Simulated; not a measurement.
# Rh4Sm2, PBE +U: a self-consistent calculation at fixed positions

Program: an electronic-structure code (development build), plane waves with its own PAW datasets. The cell is a known structure type with other elements put in, then strained and with its atoms displaced. It was generated, and needn't be a real material.

## Input

Lengths are in Å, energies in eV and positions fractional. Keys for the starting density, mixing and convergence are left out.

```yaml
crystal:
  lattice:
    - [-0.003284, 3.718893, 3.606754]
    - [3.76494, -0.016831, 3.620301]
    - [3.701209, 3.668709, 0.046901]
  atoms:
    - { symbol: Rh, position: [0.642985, 0.597949, 0.639876], spin: 1.0 }
    - { symbol: Rh, position: [0.118743, 0.630912, 0.603529], spin: 1.0 }
    - { symbol: Rh, position: [0.630509, 0.681577, 0.098713], spin: 1.0 }
    - { symbol: Rh, position: [0.698162, 0.152513, 0.557273], spin: 1.0 }
    - { symbol: Sm, position: [0.026701, 0.028064, 0.015783], spin: 5.0 }
    - { symbol: Sm, position: [0.236142, 0.259286, 0.292524], spin: 5.0 }
kpoints:
  mp_grid: { grid: [4, 4, 4], shift: [0.0, 0.0, 0.5] }
magnetization:
  spin_polarized: true
scf:
  occupations: { method: fermi_dirac }
hamiltonian:
  pseudopotentials: { kind: paw }
  xc: pbe
  hubbard:
    projectors: all-electron-ortho-atomic
    sites: [{ species: Sm, l: f, u: 3.89, j: 0.45 }]
basis:
  ecutwfc: 420
```

## Result

- Free energy: -42100.7925 eV per cell, -7016.7988 eV per atom (its zero depends on the PAW datasets)
- Energy extrapolated to zero smearing: -42100.6993 eV per cell
- Valence electrons: 100
- k-points at the start of the run: 32
- Spin: collinear
- Total spin moment of the cell: about 10.4 μB

Electrons near each atom are the smooth valence density's integral over a sphere (radii in Å: Rh 1.40, Sm 1.40). The spheres may overlap, only waves up to 11 Å⁻¹ are summed, and the values aren't ionic charges. The spin moments are the program's own, from other spheres that don't overlap.

| Atom | Electrons | Spin moment, μB |
|---|---|---|
| Rh 1 | 16.59 | -0.11 |
| Rh 2 | 16.66 | -0.12 |
| Rh 3 | 16.56 | -0.12 |
| Rh 4 | 16.70 | -0.13 |
| Sm 5 | 14.00 | 5.22 |
| Sm 6 | 14.02 | 5.19 |

Long-wave Fourier components of the smooth valence density, as its integral over the cell times exp(-iG·r), in electrons:

| h k l | d, Å | Re | Im |
|---|---|---|---|
| 0 1 0 | 4.277 | -7.37 | 5.37 |
| 1 0 0 | 4.257 | 0.33 | 10.6 |
| 1 1 1 | 4.254 | -7.82 | -9.83 |
| 0 0 1 | 4.181 | -12.4 | 3.18 |
| 0 1 1 | 3.734 | 1.58 | -0.03 |
| 1 0 1 | 3.702 | -6.99 | -0.90 |
| 1 1 0 | 3.590 | 2.68 | -5.16 |
| 1 -1 0 | 2.653 | 14.5 | 3.52 |
| 1 2 1 | 2.610 | 12.2 | -8.45 |
| 1 1 2 | 2.605 | 12.3 | -1.10 |
| 2 1 1 | 2.589 | 11.2 | -13.8 |
| 1 0 -1 | 2.567 | 10.8 | -2.57 |
| 0 1 -1 | 2.565 | 16.7 | 11.6 |
| 0 2 1 | 2.261 | 14.7 | 20.0 |

This state isn't known to be the ground state. An open f shell has many self-consistent states, and a run often ends in a higher one.
